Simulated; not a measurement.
# Yb4Cd2Sb4Zn, PBE: a self-consistent calculation at fixed positions

Program: an electronic-structure code (development build), plane waves with its own PAW datasets. The cell is a crystal's, with a point defect. It was generated, and needn't be a real material.

## Input

Lengths are in Å, energies in eV and positions fractional. Keys for the starting density, mixing and convergence are left out.

```yaml
crystal:
  lattice:
    - [4.810904, 0.018699, 0.064379]
    - [2.370191, -8.764588, 0.017629]
    - [-0.100059, -0.012001, -7.37663]
  atoms:
    - { symbol: Yb, position: [0.304054, 0.39547, 0.472682] }
    - { symbol: Yb, position: [0.704896, 0.604385, 0.968955] }
    - { symbol: Yb, position: [0.473787, 0.042564, 0.773855] }
    - { symbol: Yb, position: [0.528532, 0.956299, 0.278254] }
    - { symbol: Cd, position: [0.095824, 0.798904, 0.601207] }
    - { symbol: Cd, position: [0.907694, 0.202215, 0.105296] }
    - { symbol: Sb, position: [0.066712, 0.866856, 0.003148] }
    - { symbol: Sb, position: [0.931047, 0.134151, 0.494964] }
    - { symbol: Sb, position: [0.317992, 0.354863, 0.990827] }
    - { symbol: Sb, position: [0.684402, 0.639508, 0.488516] }
    - { symbol: Zn, position: [0.189038, 0.640968, 0.182457] }
kpoints:
  mp_grid: { grid: [4, 2, 3], shift: [0.0, 0.5, 0.5] }
magnetization:
  spin_polarized: false
scf:
  occupations: { method: fermi_dirac }
  lower_state_search: "off"
hamiltonian:
  pseudopotentials: { kind: paw }
  xc: pbe
basis:
  ecutwfc: 420
```

## Result

- Free energy: -100951.7794 eV per cell, -9177.4345 eV per atom (its zero depends on the PAW datasets)
- Energy extrapolated to zero smearing: -100951.6303 eV per cell
- Valence electrons: 208
- k-points at the start of the run: 12
- Spin: not polarised

Electrons near each atom are the smooth valence density's integral over a sphere (radii in Å: Yb 1.40, Cd 1.40, Sb 1.40, Zn 1.40). The spheres may overlap, only waves up to 11 Å⁻¹ are summed, and the values aren't ionic charges.

| Atom | Electrons |
|---|---|
| Yb 1 | 21.97 |
| Yb 2 | 22.00 |
| Yb 3 | 22.01 |
| Yb 4 | 22.03 |
| Cd 5 | 18.74 |
| Cd 6 | 18.74 |
| Sb 7 | 13.29 |
| Sb 8 | 13.19 |
| Sb 9 | 13.15 |
| Sb 10 | 13.13 |
| Zn 11 | 11.41 |

Long-wave Fourier components of the smooth valence density, as its integral over the cell times exp(-iG·r), in electrons:

| h k l | d, Å | Re | Im |
|---|---|---|---|
| 0 1 0 | 8.774 | 13.0 | 8.55 |
| 0 0 1 | 7.375 | 3.60 | -10.9 |
| 0 1 1 | 5.654 | -8.17 | 4.78 |
| 0 1 -1 | 5.637 | 2.06 | -6.41 |
| 1 0 0 | 4.648 | -8.18 | -8.88 |
| 1 1 0 | 4.629 | -11.5 | 9.01 |
| 0 2 0 | 4.387 | 7.27 | -9.57 |
| 1 0 -1 | 3.981 | -0.78 | 19.8 |
| 1 1 -1 | 3.966 | 3.47 | -13.3 |
| 1 0 1 | 3.885 | 6.37 | 11.5 |
| 1 1 1 | 3.877 | -1.85 | -23.4 |
| 0 2 1 | 3.775 | 3.15 | -12.1 |
| 0 2 -1 | 3.765 | -6.49 | -16.7 |
| 1 -1 0 | 3.729 | 5.87 | 1.97 |

This state isn't known to be the ground state.
